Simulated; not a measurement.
# TiTeO4, PBE0: a self-consistent calculation at fixed positions

Program: an electronic-structure code (development build), plane waves with its own PAW datasets. The cell is a known structure type with other elements put in, at an estimated volume. It was generated, and needn't be a real material.

## Input

Lengths are in Å, energies in eV and positions fractional. Keys for the starting density, mixing and convergence are left out.

```yaml
crystal:
  lattice:
    - [-2.62482693, 2.62482693, 3.57192965]
    - [2.62482693, -2.62482693, 3.57192965]
    - [2.62482693, 2.62482693, -3.57192965]
  atoms:
    - { symbol: Ti, position: [0.0, 0.0, 0.0], spin: 1.0 }
    - { symbol: Te, position: [0.25, 0.75, 0.5] }
    - { symbol: O, position: [0.368, 0.3899, 0.4979] }
    - { symbol: O, position: [0.6101, 0.108, 0.9781] }
    - { symbol: O, position: [0.892, 0.8701, 0.5021] }
    - { symbol: O, position: [0.1299, 0.632, 0.0219] }
kpoints:
  mp_grid: { grid: [4, 4, 5], shift: [0, 0, 0] }
magnetization:
  spin_polarized: true
scf:
  occupations: { method: fermi_dirac, width: 0.1091 }
hamiltonian:
  pseudopotentials: { kind: paw }
  xc: pbe0
basis:
  ecutwfc: 420
```

## Result

- Free energy: -11748.4425 eV per cell, -1958.0738 eV per atom (its zero depends on the PAW datasets)
- Energy extrapolated to zero smearing: -11748.4423 eV per cell
- Valence electrons: 52
- k-points at the start of the run: 42
- Spin: collinear
- Total spin moment of the cell: about 0.0 μB

Electrons near each atom are the smooth valence density's integral over a sphere (radii in Å: Ti 1.40, Te 1.40, O 0.95). The spheres may overlap, only waves up to 11 Å⁻¹ are summed, and the values aren't ionic charges. The spin moments are the program's own, from other spheres that don't overlap.

| Atom | Electrons | Spin moment, μB |
|---|---|---|
| Ti 1 | 10.89 | 0.71 |
| Te 2 | 14.52 | -0.06 |
| O 3 | 5.64 | -0.20 |
| O 4 | 5.64 | -0.20 |
| O 5 | 5.64 | -0.20 |
| O 6 | 5.64 | -0.20 |

Long-wave Fourier components of the smooth valence density, as its integral over the cell times exp(-iG·r), in electrons:

| h k l | d, Å | Re | Im |
|---|---|---|---|
| 0 1 0 | 4.230 | 8.80 | 12.5 |
| 0 1 -1 | 4.230 | 8.80 | -12.5 |
| 1 0 0 | 4.230 | 8.80 | -12.5 |
| 1 0 -1 | 4.230 | 8.80 | 12.5 |
| 0 0 1 | 3.712 | -2.58 | 0.00 |
| 1 -1 0 | 3.712 | -2.58 | 0.00 |
| 1 1 -1 | 3.572 | -3.53 | 0.00 |
| 1 -1 1 | 2.625 | -1.52 | 0.00 |
| 1 -1 -1 | 2.625 | -1.53 | 0.00 |
| 0 2 -1 | 2.574 | 14.5 | -16.0 |
| 1 1 0 | 2.574 | 14.5 | 16.0 |
| 1 1 -2 | 2.574 | 14.5 | 16.0 |
| 2 0 -1 | 2.574 | 14.5 | -16.0 |
| 0 1 1 | 2.230 | 6.79 | -5.92 |

This state isn't known to be the ground state. A hybrid can settle in a wrong state on a partly filled d or f shell, so these values are doubtful.
